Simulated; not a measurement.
# Ge2TmAu2, PBE: a self-consistent calculation at fixed positions

Program: an electronic-structure code (development build), plane waves with its own PAW datasets. The cell is a known structure type with other elements put in, then strained and with its atoms displaced. It was generated, and needn't be a real material.

## Input

Lengths are in Å, energies in eV and positions fractional. Keys for the starting density, mixing and convergence are left out.

```yaml
crystal:
  lattice:
    - [0.004114, 4.035608, 0.001803]
    - [4.020761, 0.004114, -0.006518]
    - [2.021076, 2.017471, -5.350997]
  atoms:
    - { symbol: Ge, position: [0.390966, 0.39557, 0.223462] }
    - { symbol: Ge, position: [0.6105, 0.66069, 0.767221] }
    - { symbol: Tm, position: [0.0192, 0.988349, 0.989491] }
    - { symbol: Au, position: [0.743182, 0.257379, 0.509564] }
    - { symbol: Au, position: [0.22816, 0.724244, 0.53076] }
kpoints:
  mp_grid: { grid: [5, 5, 4], shift: [0.5, 0.5, 0.0] }
magnetization:
  spin_polarized: false
scf:
  occupations: { method: fermi_dirac }
  lower_state_search: "off"
hamiltonian:
  pseudopotentials: { kind: paw }
  xc: pbe
basis:
  ecutwfc: 420
```

## Result

- Free energy: -47800.8383 eV per cell, -9560.1677 eV per atom (its zero depends on the PAW datasets)
- Energy extrapolated to zero smearing: -47800.6560 eV per cell
- Valence electrons: 89
- k-points at the start of the run: 51
- Spin: not polarised

Electrons near each atom are the smooth valence density's integral over a sphere (radii in Å: Ge 1.40, Tm 1.40, Au 1.40). The spheres may overlap, only waves up to 11 Å⁻¹ are summed, and the values aren't ionic charges.

| Atom | Electrons |
|---|---|
| Ge 1 | 13.33 |
| Ge 2 | 13.70 |
| Tm 3 | 20.96 |
| Au 4 | 18.30 |
| Au 5 | 18.26 |

Long-wave Fourier components of the smooth valence density, as its integral over the cell times exp(-iG·r), in electrons:

| h k l | d, Å | Re | Im |
|---|---|---|---|
| 0 0 1 | 5.349 | -8.64 | 5.49 |
| 1 0 0 | 3.777 | 2.11 | -1.96 |
| 1 0 1 | 3.775 | 2.23 | -1.38 |
| 0 1 1 | 3.768 | 0.83 | 5.05 |
| 0 1 0 | 3.760 | 0.41 | 3.70 |
| 1 1 1 | 2.851 | 11.5 | -3.04 |
| 1 -1 0 | 2.845 | 11.0 | -0.47 |
| 0 0 2 | 2.674 | 17.2 | -4.31 |
| 1 0 -1 | 2.673 | 21.5 | -3.58 |
| 0 1 2 | 2.672 | 22.9 | 1.95 |
| 1 0 2 | 2.671 | 23.1 | 1.03 |
| 0 1 -1 | 2.663 | 29.4 | -1.59 |
| 1 1 2 | 2.518 | 37.3 | -1.33 |
| 1 -1 -1 | 2.515 | 37.6 | 0.15 |

This state isn't known to be the ground state.
